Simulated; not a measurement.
# Ru6Mn2, PBE: a self-consistent calculation at fixed positions

Program: an electronic-structure code (development build), plane waves with its own PAW datasets. The cell is a known structure type with other elements put in, then strained and with its atoms displaced. It was generated, and needn't be a real material.

## Input

Lengths are in Å, energies in eV and positions fractional. Keys for the starting density, mixing and convergence are left out.

```yaml
crystal:
  lattice:
    - [0.042809, 3.878805, -0.015192]
    - [3.942777, 0.042809, -0.018936]
    - [2.030286, 1.990888, -7.717421]
  atoms:
    - { symbol: Ru, position: [0.789407, 0.281204, 0.528761] }
    - { symbol: Ru, position: [0.20805, 0.789452, 0.505294] }
    - { symbol: Ru, position: [0.554303, 0.015596, 0.008256] }
    - { symbol: Ru, position: [0.014549, 0.490785, 0.981504] }
    - { symbol: Ru, position: [0.320974, 0.407025, 0.236682] }
    - { symbol: Ru, position: [0.664809, 0.67566, 0.745724] }
    - { symbol: Mn, position: [0.082403, 0.123207, 0.760702] }
    - { symbol: Mn, position: [0.832476, 0.927423, 0.233108] }
kpoints:
  mp_grid: { grid: [5, 5, 3], shift: [0.5, 0.5, 0.5] }
magnetization:
  spin_polarized: false
scf:
  occupations: { method: fermi_dirac }
  lower_state_search: "off"
hamiltonian:
  pseudopotentials: { kind: paw }
  xc: pbe
basis:
  ecutwfc: 420
```

## Result

- Free energy: -43066.8996 eV per cell, -5383.3624 eV per atom (its zero depends on the PAW datasets)
- Energy extrapolated to zero smearing: -43066.7179 eV per cell
- Valence electrons: 126
- k-points at the start of the run: 38
- Spin: not polarised

Electrons near each atom are the smooth valence density's integral over a sphere (radii in Å: Ru 1.40, Mn 1.40). The spheres may overlap, only waves up to 11 Å⁻¹ are summed, and the values aren't ionic charges.

| Atom | Electrons |
|---|---|
| Ru 1 | 15.26 |
| Ru 2 | 15.19 |
| Ru 3 | 15.33 |
| Ru 4 | 15.28 |
| Ru 5 | 15.09 |
| Ru 6 | 15.37 |
| Mn 7 | 14.91 |
| Mn 8 | 14.62 |

Long-wave Fourier components of the smooth valence density, as its integral over the cell times exp(-iG·r), in electrons:

| h k l | d, Å | Re | Im |
|---|---|---|---|
| 0 0 1 | 7.700 | 3.40 | 4.16 |
| 0 0 2 | 3.850 | -1.10 | -6.90 |
| 0 1 1 | 3.828 | -1.17 | -2.61 |
| 0 1 0 | 3.810 | 4.76 | -1.06 |
| 1 0 1 | 3.768 | -9.71 | 8.51 |
| 1 0 0 | 3.754 | 11.7 | 6.74 |
| 0 1 2 | 3.141 | -4.63 | -3.90 |
| 0 1 -1 | 3.112 | 1.28 | -2.27 |
| 1 0 2 | 3.106 | 5.12 | 1.69 |
| 1 0 -1 | 3.083 | 0.62 | -3.15 |
| 1 1 1 | 2.795 | 2.93 | 8.81 |
| 1 -1 0 | 2.735 | 0.18 | 12.7 |
| 1 1 2 | 2.638 | 5.52 | -4.50 |
| 1 1 0 | 2.617 | -2.48 | 1.98 |

This state isn't known to be the ground state.
